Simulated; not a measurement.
# EuKAu2In8, a composed functional: a self-consistent calculation at fixed positions

Program: an electronic-structure code (development build), plane waves with its own PAW datasets. The cell is a crystal's, with a point defect. It was generated, and needn't be a real material.

## Input

Lengths are in Å, energies in eV and positions fractional. Keys for the starting density, mixing and convergence are left out.

```yaml
crystal:
  lattice:
    - [4.732767, -0.026655, -0.013168]
    - [2.415684, -8.730028, 0.006391]
    - [0.021565, 0.011488, -7.710359]
  atoms:
    - { symbol: Eu, position: [0.378142, 0.268755, 0.756639] }
    - { symbol: K, position: [0.624759, 0.735972, 0.252018] }
    - { symbol: Au, position: [0.730397, 0.527418, 0.738933] }
    - { symbol: Au, position: [0.28997, 0.465062, 0.239983] }
    - { symbol: In, position: [0.175581, 0.655883, 0.962174] }
    - { symbol: In, position: [0.792671, 0.380683, 0.438777] }
    - { symbol: In, position: [0.834196, 0.361283, 0.037192] }
    - { symbol: In, position: [0.177622, 0.674111, 0.550236] }
    - { symbol: In, position: [0.616041, 0.864899, 0.760832] }
    - { symbol: In, position: [0.444001, 0.116175, 0.313848] }
    - { symbol: In, position: [0.001955, 0.989146, 0.050471] }
    - { symbol: In, position: [0.999766, 0.019837, 0.504179] }
kpoints:
  mp_grid: { grid: [4, 2, 3], shift: [0.0, 0.5, 0.0] }
magnetization:
  spin_polarized: false
scf:
  occupations: { method: gaussian, width: 0.0177 }
  lower_state_search: standard
hamiltonian:
  pseudopotentials: { kind: paw }
  xc: { exchange: r2scan, correlation: pbe }
basis:
  ecutwfc: 500
```

## Result

- Free energy: -81532.3450 eV per cell, -6794.3621 eV per atom (its zero depends on the PAW datasets)
- Energy extrapolated to zero smearing: -81532.3449 eV per cell
- Valence electrons: 168
- k-points at the start of the run: 12
- Spin: not polarised

Electrons near each atom are the smooth valence density's integral over a sphere (radii in Å: Eu 1.40, K 1.40, Au 1.40, In 1.40). The spheres may overlap, only waves up to 11 Å⁻¹ are summed, and the values aren't ionic charges.

| Atom | Electrons |
|---|---|
| Eu 1 | 14.62 |
| K 2 | 7.92 |
| Au 3 | 17.93 |
| Au 4 | 17.88 |
| In 5 | 11.43 |
| In 6 | 11.47 |
| In 7 | 11.43 |
| In 8 | 11.38 |
| In 9 | 11.34 |
| In 10 | 11.39 |
| In 11 | 11.32 |
| In 12 | 11.42 |

Long-wave Fourier components of the smooth valence density, as its integral over the cell times exp(-iG·r), in electrons:

| h k l | d, Å | Re | Im |
|---|---|---|---|
| 0 1 0 | 8.716 | -25.5 | -4.51 |
| 0 0 1 | 7.710 | -3.17 | 3.97 |
| 0 1 -1 | 5.784 | 5.98 | 5.63 |
| 0 1 1 | 5.766 | -13.4 | -0.19 |
| 1 1 0 | 4.580 | 7.39 | 5.31 |
| 1 0 0 | 4.554 | 0.22 | -0.27 |
| 0 2 0 | 4.358 | 17.9 | 4.30 |
| 1 1 1 | 3.946 | 9.96 | -5.22 |
| 1 0 1 | 3.932 | -10.4 | -4.88 |
| 1 1 -1 | 3.930 | -9.22 | 10.1 |
| 1 0 -1 | 3.911 | 19.3 | 2.20 |
| 0 0 2 | 3.855 | -14.3 | 0.30 |
| 0 2 -1 | 3.799 | -1.46 | 19.1 |
| 0 2 1 | 3.789 | -1.93 | -4.05 |

This state isn't known to be the ground state.
